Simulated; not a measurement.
# Li2Rh2Sn8, r2SCAN: a self-consistent calculation at fixed positions

Program: an electronic-structure code (development build), plane waves with its own PAW datasets. The cell matches entry 1536690 of the Crystallography Open Database, at 0.976 times its volume per atom.

## Input

Lengths are in Å, energies in eV and positions fractional. Keys for the starting density, mixing and convergence are left out.

```yaml
crystal:
  lattice:
    - [-3.26663587, 3.26663587, 5.63539691]
    - [3.26663587, -3.26663587, 5.63539691]
    - [3.26663587, 3.26663587, -5.63539691]
  atoms:
    - { symbol: Li, position: [0.0, 0.0, 0.0] }
    - { symbol: Li, position: [0.5, 0.5, 0.0] }
    - { symbol: Rh, position: [0.25, 0.25, 0.0] }
    - { symbol: Rh, position: [0.75, 0.75, 0.0] }
    - { symbol: Sn, position: [0.70492, 0.52566, 0.5] }
    - { symbol: Sn, position: [0.52566, 0.02566, 0.82074] }
    - { symbol: Sn, position: [0.02566, 0.20492, 0.5] }
    - { symbol: Sn, position: [0.20492, 0.70492, 0.17926] }
    - { symbol: Sn, position: [0.79508, 0.29508, 0.82074] }
    - { symbol: Sn, position: [0.97434, 0.79508, 0.5] }
    - { symbol: Sn, position: [0.47434, 0.97434, 0.17926] }
    - { symbol: Sn, position: [0.29508, 0.47434, 0.5] }
kpoints:
  mp_grid: { grid: [3, 3, 4], shift: [0.0, 0.0, 0.5] }
magnetization:
  spin_polarized: true
scf:
  occupations: { method: cold, width: 0.064 }
hamiltonian:
  pseudopotentials: { kind: paw }
  xc: r2scan
basis:
  ecutwfc: 500
```

## Result

- Free energy: -61553.7818 eV per cell, -5129.4818 eV per atom (its zero depends on the PAW datasets)
- Energy extrapolated to zero smearing: -61553.7815 eV per cell
- Valence electrons: 152
- k-points at the start of the run: 12
- Spin: collinear, with every site's spin moment under 0.01 μB

Electrons near each atom are the smooth valence density's integral over a sphere (radii in Å: Li 1.40, Rh 1.40, Sn 1.40). The spheres may overlap, only waves up to 11 Å⁻¹ are summed, and the values aren't ionic charges.

| Atom | Electrons |
|---|---|
| Li 1 | 2.88 |
| Li 2 | 2.88 |
| Rh 3 | 16.41 |
| Rh 4 | 16.41 |
| Sn 5 | 12.30 |
| Sn 6 | 12.30 |
| Sn 7 | 12.30 |
| Sn 8 | 12.30 |
| Sn 9 | 12.30 |
| Sn 10 | 12.30 |
| Sn 11 | 12.30 |
| Sn 12 | 12.30 |

Long-wave Fourier components of the smooth valence density, as its integral over the cell times exp(-iG·r), in electrons:

| h k l | d, Å | Re | Im |
|---|---|---|---|
| 1 1 -1 | 5.635 | -36.0 | 0.00 |
| 0 0 1 | 4.620 | 7.79 | 0.00 |
| 1 -1 0 | 4.620 | 7.81 | 0.00 |
| 0 2 -1 | 3.573 | -17.8 | 0.00 |
| 1 1 0 | 3.573 | -17.8 | 0.00 |
| 1 1 -2 | 3.573 | -17.8 | 0.00 |
| 2 0 -1 | 3.573 | -17.8 | 0.00 |
| 1 -1 1 | 3.267 | -3.00 | 0.00 |
| 1 -1 -1 | 3.267 | -3.00 | 0.00 |
| 0 1 1 | 2.828 | 31.3 | 0.00 |
| 0 1 -2 | 2.828 | -31.3 | 0.00 |
| 1 0 1 | 2.828 | -31.3 | 0.00 |
| 1 0 -2 | 2.828 | 31.3 | 0.00 |
| 1 -2 0 | 2.828 | -31.3 | 0.00 |

This state isn't known to be the ground state.
